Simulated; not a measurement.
# Sn3F6, PBE: a self-consistent calculation at fixed positions

Program: an electronic-structure code (development build), plane waves with its own PAW datasets. The cell is a known structure type with other elements put in, then strained and with its atoms displaced. It was generated, and needn't be a real material.

## Input

Lengths are in Å, energies in eV and positions fractional. Keys for the starting density, mixing and convergence are left out.

```yaml
crystal:
  lattice:
    - [5.552974, 0.035222, 0.057913]
    - [-2.745984, 4.789479, 0.000315]
    - [0.064053, 0.037384, 6.014665]
  atoms:
    - { symbol: Sn, position: [0.452807, 0.981797, 0.319136] }
    - { symbol: Sn, position: [0.003523, 0.492363, 0.652491] }
    - { symbol: Sn, position: [0.537553, 0.5444, 0.993994] }
    - { symbol: F, position: [0.425511, 0.253117, 0.194763] }
    - { symbol: F, position: [0.749475, 0.184875, 0.545216] }
    - { symbol: F, position: [0.846133, 0.585769, 0.883909] }
    - { symbol: F, position: [0.283864, 0.426018, 0.80336] }
    - { symbol: F, position: [0.165218, 0.741125, 0.455954] }
    - { symbol: F, position: [0.601023, 0.865427, 0.112333] }
kpoints:
  mp_grid: { grid: [4, 4, 3], shift: [0.0, 0.0, 0.5] }
magnetization:
  spin_polarized: false
scf:
  occupations: { method: fermi_dirac }
  lower_state_search: "off"
hamiltonian:
  pseudopotentials: { kind: paw }
  xc: pbe
basis:
  ecutwfc: 420
```

## Result

- Free energy: -22901.0394 eV per cell, -2544.5599 eV per atom (its zero depends on the PAW datasets)
- Energy extrapolated to zero smearing: -22901.0067 eV per cell
- Valence electrons: 84
- k-points at the start of the run: 26
- Spin: not polarised

Electrons near each atom are the smooth valence density's integral over a sphere (radii in Å: Sn 1.40, F 0.96). The spheres may overlap, only waves up to 11 Å⁻¹ are summed, and the values aren't ionic charges.

| Atom | Electrons |
|---|---|
| Sn 1 | 14.36 |
| Sn 2 | 14.30 |
| Sn 3 | 14.56 |
| F 4 | 6.99 |
| F 5 | 6.94 |
| F 6 | 7.01 |
| F 7 | 6.97 |
| F 8 | 7.17 |
| F 9 | 7.02 |

Long-wave Fourier components of the smooth valence density, as its integral over the cell times exp(-iG·r), in electrons:

| h k l | d, Å | Re | Im |
|---|---|---|---|
| 0 0 1 | 6.013 | 1.65 | -0.40 |
| 1 0 0 | 4.834 | -15.4 | -0.09 |
| 0 1 0 | 4.806 | -15.3 | 3.02 |
| 1 -1 0 | 4.782 | -16.0 | -1.69 |
| 1 0 1 | 3.813 | -20.6 | 30.4 |
| 0 1 1 | 3.777 | -10.1 | -22.1 |
| 1 -1 1 | 3.765 | 25.6 | 2.82 |
| 0 1 -1 | 3.733 | -14.4 | 31.4 |
| 1 0 -1 | 3.724 | -13.5 | -17.8 |
| 1 -1 -1 | 3.721 | 35.5 | -0.99 |
| 0 0 2 | 3.007 | 2.29 | -0.99 |
| 1 1 0 | 2.790 | -12.3 | 4.51 |
| 2 -1 0 | 2.776 | -14.3 | -5.09 |
| 1 -2 0 | 2.760 | -12.1 | 6.13 |

This state isn't known to be the ground state.
